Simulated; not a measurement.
# Rh4Ge4, PBE +U with spin-orbit coupling: a self-consistent calculation at fixed positions

Program: an electronic-structure code (development build), plane waves with its own PAW datasets. The cell is strained, with displaced atoms. It was generated, and needn't be a real material.

## Input

Lengths are in Å, energies in eV and positions fractional. Keys for the starting density, mixing and convergence are left out.

```yaml
crystal:
  lattice:
    - [6.481789, 0.069633, -0.016818]
    - [0.061251, 5.678389, -0.004222]
    - [-0.008435, -0.002407, 3.140497]
  atoms:
    - { symbol: Rh, position: [0.204237, 0.976628, 0.230119], spin: 1, spin_axis: [0.99994, 0.01074, -0.00259] }
    - { symbol: Rh, position: [0.813227, 0.982128, 0.735667], spin: 1, spin_axis: [0.99994, 0.01074, -0.00259] }
    - { symbol: Rh, position: [0.685137, 0.484351, 0.791338], spin: 1, spin_axis: [0.99994, 0.01074, -0.00259] }
    - { symbol: Rh, position: [0.271955, 0.503517, 0.193011], spin: 1, spin_axis: [0.99994, 0.01074, -0.00259] }
    - { symbol: Ge, position: [0.577344, 0.204851, 0.278936] }
    - { symbol: Ge, position: [0.421734, 0.82208, 0.732035] }
    - { symbol: Ge, position: [0.0759, 0.311235, 0.714453] }
    - { symbol: Ge, position: [0.90467, 0.681472, 0.298102] }
kpoints:
  mp_grid: { grid: [3, 3, 6], shift: [0.5, 0.0, 0.0] }
magnetization:
  noncollinear: true
  spin_orbit: true
scf:
  occupations: { method: cold, width: 0.0155 }
hamiltonian:
  pseudopotentials: { kind: paw_fr }
  xc: pbe
  hubbard:
    sites: [{ species: Rh, l: d, u_eff: 3.17 }]
    projectors: all-electron-ortho-atomic
basis:
  ecutwfc: 420
```

## Result

- Free energy: -42793.5942 eV per cell, -5349.1993 eV per atom (its zero depends on the PAW datasets)
- Energy extrapolated to zero smearing: -42793.5943 eV per cell
- Valence electrons: 124
- k-points at the start of the run: 54
- Spin: spinor wavefunctions
- Total spin moment of the cell: about (0.1, 0.0, 0.0) μB

Electrons near each atom are the smooth valence density's integral over a sphere (radii in Å: Rh 1.40, Ge 1.40). The spheres may overlap, only waves up to 11 Å⁻¹ are summed, and the values aren't ionic charges. The spin moments are the program's own, under a smooth weight round each atom that overlaps its neighbours', so an atom can show some of a neighbour's spin and they needn't add up to the total.

| Atom | Electrons | Spin moment (x, y, z), μB |
|---|---|---|
| Rh 1 | 16.75 | 0.01, 0.00, 0.00 |
| Rh 2 | 16.68 | 0.01, 0.00, 0.00 |
| Rh 3 | 16.74 | 0.01, 0.00, 0.00 |
| Rh 4 | 16.74 | 0.02, 0.00, -0.01 |
| Ge 5 | 13.37 | 0.00, 0.00, 0.00 |
| Ge 6 | 13.49 | 0.00, 0.00, 0.00 |
| Ge 7 | 13.46 | 0.00, 0.00, 0.00 |
| Ge 8 | 13.54 | 0.00, 0.00, 0.00 |

Eigenvalues of the Hubbard occupation matrices (spin and orbital together):

- Rh 1 4d: 0.78 0.78 0.80 0.80 0.84 0.85 0.92 0.92 0.93 0.93
- Rh 2 4d: 0.79 0.79 0.81 0.81 0.83 0.83 0.91 0.91 0.92 0.92
- Rh 3 4d: 0.79 0.79 0.81 0.81 0.84 0.84 0.90 0.91 0.93 0.93
- Rh 4 4d: 0.78 0.78 0.79 0.80 0.82 0.83 0.91 0.92 0.94 0.94

Long-wave Fourier components of the smooth valence density, as its integral over the cell times exp(-iG·r), in electrons:

| h k l | d, Å | Re | Im |
|---|---|---|---|
| 1 0 0 | 6.481 | 1.45 | -0.42 |
| 0 1 0 | 5.677 | -1.10 | 1.74 |
| 1 1 0 | 4.317 | 2.49 | 0.46 |
| 1 -1 0 | 4.226 | -0.09 | -2.42 |
| 2 0 0 | 3.240 | -15.9 | -2.05 |
| 0 0 1 | 3.140 | -0.87 | 0.69 |
| 2 1 0 | 2.841 | -28.6 | 3.07 |
| 0 2 0 | 2.839 | 13.8 | 8.68 |
| 1 0 -1 | 2.832 | 16.6 | -3.28 |
| 1 0 1 | 2.820 | -23.0 | -5.01 |
| 2 -1 0 | 2.788 | 31.2 | 10.7 |
| 0 1 -1 | 2.750 | -5.63 | -1.62 |
| 0 1 1 | 2.746 | -3.87 | 1.53 |
| 1 2 0 | 2.621 | 12.9 | -3.41 |

This state isn't known to be the ground state.
